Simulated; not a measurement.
# Ir4Er2, PBE: a self-consistent calculation at fixed positions

Program: an electronic-structure code (development build), plane waves with its own PAW datasets. The cell is a known structure type with other elements put in, at an estimated volume. It was generated, and needn't be a real material.

## Input

Lengths are in Å, energies in eV and positions fractional. Keys for the starting density, mixing and convergence are left out.

```yaml
crystal:
  lattice:
    - [0.0, 3.679076, 3.679076]
    - [3.679076, 0.0, 3.679076]
    - [3.679076, 3.679076, 0.0]
  atoms:
    - { symbol: Ir, position: [0.625, 0.625, 0.625] }
    - { symbol: Ir, position: [0.125, 0.625, 0.625] }
    - { symbol: Ir, position: [0.625, 0.625, 0.125] }
    - { symbol: Ir, position: [0.625, 0.125, 0.625] }
    - { symbol: Er, position: [0.0, 0.0, 0.0] }
    - { symbol: Er, position: [0.25, 0.25, 0.25] }
kpoints:
  mp_grid: { grid: [4, 4, 4], shift: [0.0, 0.0, 0.0] }
magnetization:
  spin_polarized: false
scf:
  occupations: { method: fermi_dirac }
  lower_state_search: "off"
hamiltonian:
  pseudopotentials: { kind: paw }
  xc: pbe
basis:
  ecutwfc: 420
```

## Result

- Free energy: -71917.0653 eV per cell, -11986.1776 eV per atom (its zero depends on the PAW datasets)
- Energy extrapolated to zero smearing: -71916.5004 eV per cell
- Valence electrons: 112
- k-points at the start of the run: 8
- Spin: not polarised

Electrons near each atom are the smooth valence density's integral over a sphere (radii in Å: Ir 1.40, Er 1.40). The spheres may overlap, only waves up to 11 Å⁻¹ are summed, and the values aren't ionic charges.

| Atom | Electrons |
|---|---|
| Ir 1 | 16.32 |
| Ir 2 | 16.32 |
| Ir 3 | 16.32 |
| Ir 4 | 16.32 |
| Er 5 | 20.20 |
| Er 6 | 20.20 |

Long-wave Fourier components of the smooth valence density, as its integral over the cell times exp(-iG·r), in electrons:

| h k l | d, Å | Re | Im |
|---|---|---|---|
| 0 1 0 | 4.248 | -0.72 | 0.72 |
| 1 0 0 | 4.248 | -0.72 | 0.72 |
| 1 1 1 | 4.248 | -0.72 | -0.72 |
| 0 0 1 | 4.248 | -0.72 | 0.72 |
| 0 1 -1 | 2.602 | 26.1 | 0.00 |
| 1 0 -1 | 2.602 | 26.1 | 0.00 |
| 1 1 2 | 2.602 | 26.1 | 0.00 |
| 1 2 1 | 2.602 | 26.1 | 0.00 |
| 1 -1 0 | 2.602 | 26.1 | 0.00 |
| 2 1 1 | 2.602 | 26.1 | 0.00 |
| 0 1 2 | 2.219 | 21.0 | 21.0 |
| 0 2 1 | 2.219 | 21.0 | 21.0 |
| 1 0 2 | 2.219 | 21.0 | 21.0 |
| 1 2 2 | 2.219 | 21.0 | -21.0 |

This state isn't known to be the ground state.
